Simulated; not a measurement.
# Bi2Gd6Ni, PBE +U: a self-consistent calculation at fixed positions

Program: an electronic-structure code (development build), plane waves with its own PAW datasets. The cell is a known structure type with other elements put in, at an estimated volume. It was generated, and needn't be a real material.

## Input

Lengths are in Å, energies in eV and positions fractional. Keys for the starting density, mixing and convergence are left out.

```yaml
crystal:
  lattice:
    - [8.47655677, 0.0, 0.0]
    - [-4.2382789, 7.34091389, 0.0]
    - [0.0, 0.0, 4.29909656]
  atoms:
    - { symbol: Bi, position: [0.6667, 0.3333, 0.5] }
    - { symbol: Bi, position: [0.3333, 0.6667, 0.5] }
    - { symbol: Gd, position: [0.76246, 0.0, 0.5], spin: 7.0 }
    - { symbol: Gd, position: [0.23754, 0.23754, 0.5], spin: 7.0 }
    - { symbol: Gd, position: [0.0, 0.76246, 0.5], spin: 7.0 }
    - { symbol: Gd, position: [0.40148, 0.0, 0.0], spin: 7.0 }
    - { symbol: Gd, position: [0.59852, 0.59852, 0.0], spin: 7.0 }
    - { symbol: Gd, position: [0.0, 0.40148, 0.0], spin: 7.0 }
    - { symbol: Ni, position: [0.0, 0.0, 0.0], spin: 2.0 }
kpoints:
  mp_grid: { grid: [3, 3, 4], shift: [0.0, 0.0, 0.5] }
magnetization:
  spin_polarized: true
scf:
  occupations: { method: fermi_dirac }
hamiltonian:
  pseudopotentials: { kind: paw }
  xc: pbe
  hubbard:
    projectors: all-electron-ortho-atomic
    sites:
      - { species: Gd, l: f, u_eff: 5.75 }
      - { species: Ni, l: d, u_eff: 6.75 }
basis:
  ecutwfc: 420
```

## Result

- Free energy: -86627.6524 eV per cell, -9625.2947 eV per atom (its zero depends on the PAW datasets)
- Energy extrapolated to zero smearing: -86627.5498 eV per cell
- Valence electrons: 156
- k-points at the start of the run: 8
- Spin: collinear
- Total spin moment of the cell: about 47.5 μB

Electrons near each atom are the smooth valence density's integral over a sphere (radii in Å: Bi 1.40, Gd 1.40, Ni 1.38). The spheres may overlap, only waves up to 11 Å⁻¹ are summed, and the values aren't ionic charges. The spin moments are the program's own, from other spheres that don't overlap.

| Atom | Electrons | Spin moment, μB |
|---|---|---|
| Bi 1 | 13.02 | -0.07 |
| Bi 2 | 13.02 | -0.07 |
| Gd 3 | 15.69 | 7.39 |
| Gd 4 | 15.70 | 7.40 |
| Gd 5 | 15.69 | 7.39 |
| Gd 6 | 15.63 | 7.52 |
| Gd 7 | 15.63 | 7.51 |
| Gd 8 | 15.63 | 7.52 |
| Ni 9 | 17.43 | -0.89 |

Long-wave Fourier components of the smooth valence density, as its integral over the cell times exp(-iG·r), in electrons:

| h k l | d, Å | Re | Im |
|---|---|---|---|
| 1 -1 0 | 7.341 | 12.4 | 0.00 |
| 0 1 0 | 7.341 | 12.4 | 0.00 |
| 1 0 0 | 7.341 | 12.4 | 0.00 |
| 0 0 1 | 4.299 | -5.86 | 0.00 |
| 1 -2 0 | 4.238 | 8.81 | -3.48 |
| 2 -1 0 | 4.238 | 8.81 | 3.48 |
| 1 1 0 | 4.238 | 8.81 | -3.48 |
| 1 -1 1 | 3.710 | 2.89 | 0.00 |
| 1 -1 -1 | 3.710 | 2.89 | 0.00 |
| 0 1 1 | 3.710 | 2.89 | 0.01 |
| 0 1 -1 | 3.710 | 2.89 | 0.01 |
| 1 0 1 | 3.710 | 2.89 | 0.01 |
| 1 0 -1 | 3.710 | 2.89 | 0.01 |
| 2 -2 0 | 3.671 | 13.3 | 0.00 |

A later search on this cell and these settings reached a lower state, so the state above isn't the ground state.
